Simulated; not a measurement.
# Na, r2SCAN: a self-consistent calculation at fixed positions

Program: an electronic-structure code (development build), plane waves with its own PAW datasets. The system is an isolated atom, molecule or cluster in a periodic box.

## Input

Lengths are in Å, energies in eV and positions fractional. Keys for the starting density, mixing and convergence are left out.

```yaml
crystal:
  lattice:
    - [10.170041, 0.0, 0.0]
    - [0.0, 9.520142, 0.0]
    - [0.0, 0.0, 11.586544]
  atoms:
    - { symbol: Na, position: [0.018942, 0.631518, 0.349587] }
kpoints:
  mp_grid: { grid: [1, 1, 1], shift: [0.0, 0.0, 0.0] }
magnetization:
  spin_polarized: false
scf:
  occupations: { method: fermi_dirac }
  lower_state_search: "off"
hamiltonian:
  pseudopotentials: { kind: paw }
  xc: r2scan
basis:
  ecutwfc: 500
```

## Result

- Free energy: -1487.3596 eV per cell, -1487.3596 eV per atom (its zero depends on the PAW datasets)
- Energy extrapolated to zero smearing: -1487.2903 eV per cell
- Valence electrons: 9
- k-points at the start of the run: 1
- Spin: not polarised

Electrons near each atom are the smooth valence density's integral over a sphere (radii in Å: Na 1.40). The spheres may overlap, only waves up to 11 Å⁻¹ are summed, and the values aren't ionic charges.

| Atom | Electrons |
|---|---|
| Na 1 | 8.13 |

Long-wave Fourier components of the smooth valence density, as its integral over the cell times exp(-iG·r), in electrons:

| h k l | d, Å | Re | Im |
|---|---|---|---|
| 0 0 1 | 11.586 | -5.06 | -7.01 |
| 1 0 0 | 10.170 | 8.48 | -1.01 |
| 0 1 0 | 9.520 | -5.74 | 6.23 |
| 1 0 1 | 7.643 | -5.61 | -6.09 |
| 1 0 -1 | 7.643 | -4.02 | 7.24 |
| 0 1 1 | 7.356 | 8.17 | 0.97 |
| 0 1 -1 | 7.356 | -1.64 | -8.06 |
| 1 1 0 | 6.950 | -4.77 | 6.61 |
| 1 -1 0 | 6.950 | -6.20 | -5.30 |
| 1 1 1 | 5.960 | 7.95 | 0.00 |
| 1 1 -1 | 5.960 | -2.50 | -7.55 |
| 1 -1 1 | 5.960 | -0.65 | 7.93 |
| 1 -1 -1 | 5.960 | 7.73 | -1.87 |
| 0 0 2 | 5.793 | -2.49 | 7.53 |

This state isn't known to be the ground state.
